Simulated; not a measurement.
# Au10Cl4, a composed functional: a self-consistent calculation at fixed positions

Program: an electronic-structure code (development build), plane waves with its own PAW datasets. The cell is a known structure type with other elements put in, then strained and with its atoms displaced. It was generated, and needn't be a real material.

## Input

Lengths are in Å, energies in eV and positions fractional. Keys for the starting density, mixing and convergence are left out.

```yaml
crystal:
  lattice:
    - [9.779895, 0.000162, -0.002558]
    - [7.0e-05, 4.199487, 0.004833]
    - [-0.909111, 0.007836, 6.829448]
  atoms:
    - { symbol: Au, position: [0.440453, 0.992579, 0.311946] }
    - { symbol: Au, position: [0.95177, 0.473296, 0.27615] }
    - { symbol: Cl, position: [0.496539, 0.46331, 0.035732] }
    - { symbol: Au, position: [0.575833, 0.964904, 0.7387] }
    - { symbol: Au, position: [0.209955, 0.474316, 0.111983] }
    - { symbol: Cl, position: [0.996156, 0.988616, 0.002468] }
    - { symbol: Au, position: [0.283497, 0.999425, 0.869616] }
    - { symbol: Au, position: [0.064446, 0.483541, 0.725047] }
    - { symbol: Au, position: [0.719059, 0.049674, 0.12466] }
    - { symbol: Cl, position: [0.659533, 0.509605, 0.404055] }
    - { symbol: Cl, position: [0.157938, 0.951467, 0.410029] }
    - { symbol: Au, position: [0.354243, 0.51399, 0.583671] }
    - { symbol: Au, position: [0.880216, 0.98414, 0.589688] }
    - { symbol: Au, position: [0.785399, 0.507006, 0.872533] }
kpoints:
  mp_grid: { grid: [2, 4, 3], shift: [0.0, 0.0, 0.5] }
magnetization:
  spin_polarized: false
scf:
  occupations: { method: fermi_dirac }
  lower_state_search: "off"
hamiltonian:
  pseudopotentials: { kind: paw }
  xc:
    exchange: { pbe: { weight: 1.0, kappa: 0.588, mu: 0.2735 } }
    correlation: pbe
basis:
  ecutwfc: 420
```

## Result

- Free energy: -136538.3253 eV per cell, -9752.7375 eV per atom (its zero depends on the PAW datasets)
- Energy extrapolated to zero smearing: -136538.2490 eV per cell
- Valence electrons: 218
- k-points at the start of the run: 14
- Spin: not polarised

Electrons near each atom are the smooth valence density's integral over a sphere (radii in Å: Au 1.40, Cl 1.28). The spheres may overlap, only waves up to 11 Å⁻¹ are summed, and the values aren't ionic charges.

| Atom | Electrons |
|---|---|
| Au 1 | 17.59 |
| Au 2 | 17.62 |
| Cl 3 | 6.12 |
| Au 4 | 17.63 |
| Au 5 | 17.67 |
| Cl 6 | 6.14 |
| Au 7 | 17.66 |
| Au 8 | 17.68 |
| Au 9 | 17.67 |
| Cl 10 | 6.09 |
| Cl 11 | 6.10 |
| Au 12 | 17.61 |
| Au 13 | 17.62 |
| Au 14 | 17.68 |

Long-wave Fourier components of the smooth valence density, as its integral over the cell times exp(-iG·r), in electrons:

| h k l | d, Å | Re | Im |
|---|---|---|---|
| 1 0 0 | 9.694 | 4.40 | -1.77 |
| 0 0 1 | 6.829 | 8.16 | 12.5 |
| 1 0 -1 | 5.967 | 1.38 | 1.95 |
| 1 0 1 | 5.265 | 1.64 | 4.49 |
| 2 0 0 | 4.847 | -9.07 | 16.5 |
| 2 0 -1 | 4.225 | -33.3 | -15.1 |
| 0 1 0 | 4.199 | -0.73 | -2.49 |
| 1 1 0 | 3.854 | -29.2 | 10.6 |
| 1 -1 0 | 3.853 | -31.9 | 19.1 |
| 2 0 1 | 3.727 | -26.3 | -23.9 |
| 0 1 1 | 3.581 | -11.0 | -6.26 |
| 0 1 -1 | 3.574 | 6.17 | -9.82 |
| 1 -1 -1 | 3.437 | -10.0 | -21.0 |
| 1 1 -1 | 3.431 | -13.1 | -7.70 |

This state isn't known to be the ground state.
